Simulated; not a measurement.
# GaMn3N, B3LYP: a self-consistent calculation at fixed positions

Program: an electronic-structure code (development build), plane waves with its own PAW datasets. The cell matches entry 1009074 of the Crystallography Open Database, at 1.046 times its volume per atom.

## Input

Lengths are in Å, energies in eV and positions fractional. Keys for the starting density, mixing and convergence are left out.

```yaml
crystal:
  lattice:
    - [3.9563947, 0.0, 0.0]
    - [0.0, 3.9563947, 0.0]
    - [0.0, 0.0, 3.9563947]
  atoms:
    - { symbol: Ga, position: [0.0, 0.0, 0.0], spin: 0.0 }
    - { symbol: Mn, position: [0.0, 0.5, 0.5], spin: 4.5 }
    - { symbol: Mn, position: [0.5, 0.0, 0.5], spin: 4.5 }
    - { symbol: Mn, position: [0.5, 0.5, 0.0], spin: 4.5 }
    - { symbol: "N", position: [0.5, 0.5, 0.5], spin: 0.0 }
kpoints:
  mp_grid: { grid: [5, 5, 5], shift: [0, 0, 0] }
magnetization:
  spin_polarized: true
scf:
  occupations: { method: fermi_dirac }
hamiltonian:
  pseudopotentials: { kind: paw }
  xc: b3lyp
basis:
  ecutwfc: 420
```

## Result

- Free energy: -15891.4992 eV per cell, -3178.2998 eV per atom (its zero depends on the PAW datasets)
- Energy extrapolated to zero smearing: -15891.4839 eV per cell
- Valence electrons: 63
- k-points at the start of the run: 10
- Spin: collinear
- Total spin moment of the cell: about 3.9 μB

Electrons near each atom are the smooth valence density's integral over a sphere (radii in Å: Ga 1.40, Mn 1.40, N 1.02). The spheres may overlap, only waves up to 11 Å⁻¹ are summed, and the values aren't ionic charges. The spin moments are the program's own, from other spheres that don't overlap.

| Atom | Electrons | Spin moment, μB |
|---|---|---|
| Ga 1 | 12.19 | -0.05 |
| Mn 2 | 14.76 | -3.21 |
| Mn 3 | 14.73 | 3.32 |
| Mn 4 | 14.73 | 3.32 |
| N 5 | 5.22 | -0.01 |

Long-wave Fourier components of the smooth valence density, as its integral over the cell times exp(-iG·r), in electrons:

| h k l | d, Å | Re | Im |
|---|---|---|---|
| 0 0 1 | 3.956 | -5.55 | 0.00 |
| 0 1 0 | 3.956 | -5.55 | 0.00 |
| 1 0 0 | 3.956 | -5.49 | 0.00 |
| 0 1 1 | 2.798 | 2.03 | 0.00 |
| 0 1 -1 | 2.798 | 2.03 | 0.00 |
| 1 0 1 | 2.798 | 2.05 | 0.00 |
| 1 0 -1 | 2.798 | 2.05 | 0.00 |
| 1 1 0 | 2.798 | 2.05 | 0.00 |
| 1 -1 0 | 2.798 | 2.05 | 0.00 |
| 1 1 1 | 2.284 | 30.6 | 0.00 |
| 1 1 -1 | 2.284 | 30.6 | 0.00 |
| 1 -1 1 | 2.284 | 30.6 | 0.00 |
| 1 -1 -1 | 2.284 | 30.6 | 0.00 |
| 0 0 2 | 1.978 | 31.4 | 0.00 |

This state isn't known to be the ground state.
